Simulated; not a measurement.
# Mn4Ni4O12, PBE +U: a self-consistent calculation at fixed positions

Program: an electronic-structure code (development build), plane waves with its own PAW datasets. The cell is a known structure type with other elements put in, at an estimated volume. It was generated, and needn't be a real material.

## Input

Lengths are in Å, energies in eV and positions fractional. Keys for the starting density, mixing and convergence are left out.

```yaml
crystal:
  lattice:
    - [7.48962269, -4.77499806, 0.0]
    - [2.49654156, 4.77499806, 0.0]
    - [0.0, 0.0, -5.03784145]
  atoms:
    - { symbol: Mn, position: [0.28665, 0.14005, 0.0], spin: -4.5 }
    - { symbol: Mn, position: [0.78665, 0.64005, 0.0], spin: -4.5 }
    - { symbol: Mn, position: [0.21335, 0.35995, 0.5], spin: -4.5 }
    - { symbol: Mn, position: [0.71335, 0.85995, 0.5], spin: -4.5 }
    - { symbol: Ni, position: [0.4657, 0.6029, 0.989], spin: 2.0 }
    - { symbol: Ni, position: [0.9657, 0.1029, 0.989], spin: -2.0 }
    - { symbol: Ni, position: [0.0343, 0.8971, 0.489], spin: -2.0 }
    - { symbol: Ni, position: [0.5343, 0.3971, 0.489], spin: -2.0 }
    - { symbol: O, position: [0.12165, 0.11165, 0.736], spin: 0.0 }
    - { symbol: O, position: [0.62165, 0.61165, 0.736], spin: 0.0 }
    - { symbol: O, position: [0.37835, 0.38835, 0.236], spin: 0.0 }
    - { symbol: O, position: [0.87835, 0.88835, 0.236], spin: 0.0 }
    - { symbol: O, position: [0.38335, 0.37335, 0.736], spin: 0.0 }
    - { symbol: O, position: [0.88335, 0.87335, 0.736], spin: 0.0 }
    - { symbol: O, position: [0.11665, 0.12665, 0.236], spin: 0.0 }
    - { symbol: O, position: [0.61665, 0.62665, 0.236], spin: 0.0 }
    - { symbol: O, position: [0.3835, 0.8495, 0.975], spin: 0.0 }
    - { symbol: O, position: [0.8835, 0.3495, 0.975], spin: 0.0 }
    - { symbol: O, position: [0.1165, 0.6505, 0.475], spin: 0.0 }
    - { symbol: O, position: [0.6165, 0.1505, 0.475], spin: 0.0 }
kpoints:
  mp_grid: { grid: [2, 4, 4], shift: [0.5, 0.0, 0.5] }
magnetization:
  spin_polarized: true
scf:
  occupations: { method: fermi_dirac }
hamiltonian:
  pseudopotentials: { kind: paw }
  xc: pbe
  hubbard:
    projectors: all-electron-ortho-atomic
    sites: [{ species: Ni, l: d, u_eff: 5.17 }]
basis:
  ecutwfc: 420
```

## Result

- Free energy: -45740.4890 eV per cell, -2287.0245 eV per atom (its zero depends on the PAW datasets)
- Energy extrapolated to zero smearing: -45740.3461 eV per cell
- Valence electrons: 204
- k-points at the start of the run: 16
- Spin: collinear

Electrons near each atom are the smooth valence density's integral over a sphere (radii in Å: Mn 1.40, Ni 1.38, O 0.95). The spheres may overlap, only waves up to 11 Å⁻¹ are summed, and the values aren't ionic charges. The spin moments are the program's own, from other spheres that don't overlap.

| Atom | Electrons | Spin moment, μB |
|---|---|---|
| Mn 1 | 15.29 | -2.66 |
| Mn 2 | 15.29 | -2.66 |
| Mn 3 | 15.29 | -2.66 |
| Mn 4 | 15.29 | -2.66 |
| Ni 5 | 19.84 | 1.46 |
| Ni 6 | 19.84 | 1.46 |
| Ni 7 | 19.84 | 1.46 |
| Ni 8 | 19.84 | 1.46 |
| O 9 | 5.81 | 0.10 |
| O 10 | 5.81 | 0.10 |
| O 11 | 5.81 | 0.10 |
| O 12 | 5.81 | 0.10 |
| O 13 | 5.81 | 0.10 |
| O 14 | 5.81 | 0.10 |
| O 15 | 5.81 | 0.10 |
| O 16 | 5.81 | 0.10 |
| O 17 | 5.81 | 0.21 |
| O 18 | 5.81 | 0.21 |
| O 19 | 5.81 | 0.21 |
| O 20 | 5.81 | 0.21 |

Long-wave Fourier components of the smooth valence density, as its integral over the cell times exp(-iG·r), in electrons:

| h k l | d, Å | Re | Im |
|---|---|---|---|
| 1 -1 0 | 4.775 | 92.8 | 0.00 |
| 1 1 0 | 4.425 | 17.5 | 0.00 |
| 2 0 0 | 4.425 | 17.5 | 0.00 |
| 1 -1 1 | 3.466 | -1.18 | 12.4 |
| 1 -1 -1 | 3.466 | 1.18 | 12.4 |
| 1 1 1 | 3.325 | 4.51 | -61.4 |
| 1 1 -1 | 3.325 | -4.51 | -61.4 |
| 2 0 1 | 3.325 | -4.51 | 61.4 |
| 2 0 -1 | 3.325 | 4.51 | 61.4 |
| 0 2 0 | 2.684 | 3.86 | 0.00 |
| 3 -1 0 | 2.684 | 3.86 | 0.00 |
| 0 0 2 | 2.519 | 69.0 | 5.99 |
| 3 1 0 | 2.497 | 69.6 | 0.00 |
| 2 -2 0 | 2.388 | 26.9 | 0.00 |

This state isn't known to be the ground state.
